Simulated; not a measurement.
# S4RhP, a composed functional: a self-consistent calculation at fixed positions

Program: an electronic-structure code (development build), plane waves with its own PAW datasets. The cell is a known structure type with other elements put in, at an estimated volume. It was generated, and needn't be a real material.

## Input

Lengths are in Å, energies in eV and positions fractional. Keys for the starting density, mixing and convergence are left out.

```yaml
crystal:
  lattice:
    - [0.0, 5.364812, 0.0]
    - [5.722466, 0.0, 0.0]
    - [2.861233, 2.682406, -4.618848]
  atoms:
    - { symbol: S, position: [0.405, 0.315, 0.77] }
    - { symbol: S, position: [0.825, 0.915, 0.77] }
    - { symbol: S, position: [0.595, 0.085, 0.23] }
    - { symbol: S, position: [0.175, 0.685, 0.23] }
    - { symbol: Rh, position: [0.5, 0.0, 0.0] }
    - { symbol: P, position: [0.0, 0.0, 0.0] }
kpoints:
  mp_grid: { grid: [4, 4, 4], shift: [0.0, 0.0, 0.5] }
magnetization:
  spin_polarized: false
scf:
  occupations: { method: fermi_dirac }
  lower_state_search: "off"
hamiltonian:
  pseudopotentials: { kind: paw }
  xc: { exchange: { rpw86: 0.13, slater: 0.87 }, correlation: pbesol }
basis:
  ecutwfc: 420
```

## Result

- Free energy: -10434.8494 eV per cell, -1739.1416 eV per atom (its zero depends on the PAW datasets)
- Energy extrapolated to zero smearing: -10434.7735 eV per cell
- Valence electrons: 46
- k-points at the start of the run: 17
- Spin: not polarised

Electrons near each atom are the smooth valence density's integral over a sphere (radii in Å: S 1.32, Rh 1.40, P 1.39). The spheres may overlap, only waves up to 11 Å⁻¹ are summed, and the values aren't ionic charges.

| Atom | Electrons |
|---|---|
| S 1 | 5.87 |
| S 2 | 5.87 |
| S 3 | 5.87 |
| S 4 | 5.87 |
| Rh 5 | 18.42 |
| P 6 | 4.92 |

Long-wave Fourier components of the smooth valence density, as its integral over the cell times exp(-iG·r), in electrons:

| h k l | d, Å | Re | Im |
|---|---|---|---|
| 0 1 0 | 4.865 | 21.1 | 0.00 |
| 0 1 1 | 4.865 | 21.1 | 0.00 |
| 1 0 0 | 4.639 | -13.7 | 0.00 |
| 1 0 1 | 4.639 | -13.7 | 0.00 |
| 0 0 1 | 4.619 | 18.9 | 0.00 |
| 1 1 1 | 3.914 | -11.3 | 0.00 |
| 1 -1 0 | 3.914 | -11.3 | 0.00 |
| 1 1 0 | 2.986 | -9.10 | 9.23 |
| 1 1 2 | 2.986 | -9.10 | -9.23 |
| 1 -1 1 | 2.986 | -9.10 | 9.23 |
| 1 -1 -1 | 2.986 | -9.10 | -9.23 |
| 0 2 1 | 2.861 | 4.45 | 0.00 |
| 0 1 2 | 2.712 | 9.46 | 0.00 |
| 0 1 -1 | 2.712 | 9.46 | 0.00 |

This state isn't known to be the ground state.
